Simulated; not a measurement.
# Sn2As4F2, a composed functional: a self-consistent calculation at fixed positions

Program: an electronic-structure code (development build), plane waves with its own PAW datasets. The cell is a known structure type with other elements put in, at an estimated volume. It was generated, and needn't be a real material.

## Input

Lengths are in Å, energies in eV and positions fractional. Keys for the starting density, mixing and convergence are left out.

```yaml
crystal:
  lattice:
    - [0.0, 5.835667, 0.0]
    - [5.835667, 0.0, 0.0]
    - [2.917834, 2.917834, -5.835667]
  atoms:
    - { symbol: Sn, position: [0.5, 0.5, 0.0] }
    - { symbol: Sn, position: [0.25, 0.75, 0.5] }
    - { symbol: As, position: [0.375, 0.362, 0.75] }
    - { symbol: As, position: [0.638, 0.125, 0.25] }
    - { symbol: As, position: [0.875, 0.888, 0.75] }
    - { symbol: As, position: [0.112, 0.625, 0.25] }
    - { symbol: F, position: [0.0, 0.0, 0.0] }
    - { symbol: F, position: [0.75, 0.25, 0.5] }
kpoints:
  mp_grid: { grid: [4, 4, 3], shift: [0.5, 0.5, 0.0] }
magnetization:
  spin_polarized: false
scf:
  occupations: { method: methfessel_paxton, width: 0.0144 }
  lower_state_search: "off"
hamiltonian:
  pseudopotentials: { kind: paw }
  xc: { exchange: r2scan, correlation: pbesol }
basis:
  ecutwfc: 500
```

## Result

- Free energy: -33192.5225 eV per cell, -4149.0653 eV per atom (its zero depends on the PAW datasets)
- Energy extrapolated to zero smearing: -33192.5224 eV per cell
- Valence electrons: 102
- k-points at the start of the run: 16
- Spin: not polarised

Electrons near each atom are the smooth valence density's integral over a sphere (radii in Å: Sn 1.40, As 1.40, F 0.96). The spheres may overlap, only waves up to 11 Å⁻¹ are summed, and the values aren't ionic charges.

| Atom | Electrons |
|---|---|
| Sn 1 | 12.40 |
| Sn 2 | 12.40 |
| As 3 | 13.83 |
| As 4 | 13.83 |
| As 5 | 13.83 |
| As 6 | 13.83 |
| F 7 | 6.62 |
| F 8 | 6.62 |

Long-wave Fourier components of the smooth valence density, as its integral over the cell times exp(-iG·r), in electrons:

| h k l | d, Å | Re | Im |
|---|---|---|---|
| 0 1 0 | 5.220 | -3.29 | 3.28 |
| 0 1 1 | 5.220 | -3.29 | -3.29 |
| 1 0 0 | 5.220 | -3.28 | -3.29 |
| 1 0 1 | 5.220 | -3.29 | 3.29 |
| 1 1 2 | 3.369 | 29.4 | -42.8 |
| 1 1 0 | 3.369 | 29.4 | 42.8 |
| 1 -1 1 | 3.369 | 29.4 | 42.8 |
| 1 -1 -1 | 3.369 | 29.4 | -42.8 |
| 0 1 2 | 3.237 | -4.23 | 4.23 |
| 0 1 -1 | 3.237 | -4.23 | -4.23 |
| 1 0 2 | 3.237 | -4.23 | -4.23 |
| 1 0 -1 | 3.237 | -4.23 | 4.23 |
| 0 0 2 | 2.918 | -12.7 | 0.00 |
| 0 2 1 | 2.918 | -12.2 | 0.00 |

This state isn't known to be the ground state.
